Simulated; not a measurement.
# PdCuO2, a composed functional: a self-consistent calculation at fixed positions

Program: an electronic-structure code (development build), plane waves with its own PAW datasets. The cell is a known structure type with other elements put in, then strained and with its atoms displaced. It was generated, and needn't be a real material.

## Input

Lengths are in Å, energies in eV and positions fractional. Keys for the starting density, mixing and convergence are left out.

```yaml
crystal:
  lattice:
    - [3.042896, -0.007905, -0.023709]
    - [-1.528294, 2.671249, 0.020534]
    - [-0.039553, -1.759547, 5.585271]
  atoms:
    - { symbol: Pd, position: [0.480219, 0.963844, 0.45815], spin: 1.0 }
    - { symbol: Cu, position: [0.018013, 0.009532, 0.031112], spin: 1.0 }
    - { symbol: O, position: [0.152395, 0.236813, 0.353087] }
    - { symbol: O, position: [0.948795, 0.811775, 0.67506] }
kpoints:
  mp_grid: { grid: [7, 7, 3], shift: [0, 0, 0] }
magnetization:
  spin_polarized: true
scf:
  occupations: { method: fermi_dirac }
hamiltonian:
  pseudopotentials: { kind: paw }
  xc:
    exchange: pbe
    correlation: pbe
    exx: [{ coeff: 0.392, omega: 0.505 }, { coeff: 0.081 }]
basis:
  ecutwfc: 420
```

## Result

- Free energy: -14728.1600 eV per cell, -3682.0400 eV per atom (its zero depends on the PAW datasets)
- Energy extrapolated to zero smearing: -14728.1537 eV per cell
- Valence electrons: 49
- k-points at the start of the run: 74
- Spin: collinear
- Total spin moment of the cell: about 1.0 μB

Electrons near each atom are the smooth valence density's integral over a sphere (radii in Å: Pd 1.40, Cu 1.40, O 0.95). The spheres may overlap, only waves up to 11 Å⁻¹ are summed, and the values aren't ionic charges. The spin moments are the program's own, from other spheres that don't overlap.

| Atom | Electrons | Spin moment, μB |
|---|---|---|
| Pd 1 | 18.36 | 0.55 |
| Cu 2 | 18.89 | 0.02 |
| O 3 | 6.05 | 0.11 |
| O 4 | 5.67 | 0.15 |

Long-wave Fourier components of the smooth valence density, as its integral over the cell times exp(-iG·r), in electrons:

| h k l | d, Å | Re | Im |
|---|---|---|---|
| 0 0 1 | 5.590 | -3.80 | -6.81 |
| 0 0 2 | 2.795 | 18.7 | 0.61 |
| 0 1 -1 | 2.631 | 8.93 | 1.90 |
| 1 -1 0 | 2.623 | 9.54 | -0.65 |
| 1 0 0 | 2.601 | 9.55 | -4.86 |
| 0 1 0 | 2.547 | 24.9 | 1.11 |
| 1 0 -1 | 2.523 | 23.8 | -0.43 |
| 1 -1 1 | 2.514 | 23.7 | -2.02 |
| 1 -1 -1 | 2.257 | 13.9 | -0.82 |
| 0 1 -2 | 2.244 | 13.3 | 1.33 |
| 1 0 1 | 2.222 | 13.8 | 1.98 |
| 0 1 1 | 2.094 | -1.22 | -5.30 |
| 1 0 -2 | 2.084 | -1.42 | 7.17 |
| 1 -1 2 | 2.062 | -1.83 | -6.37 |

This state isn't known to be the ground state.
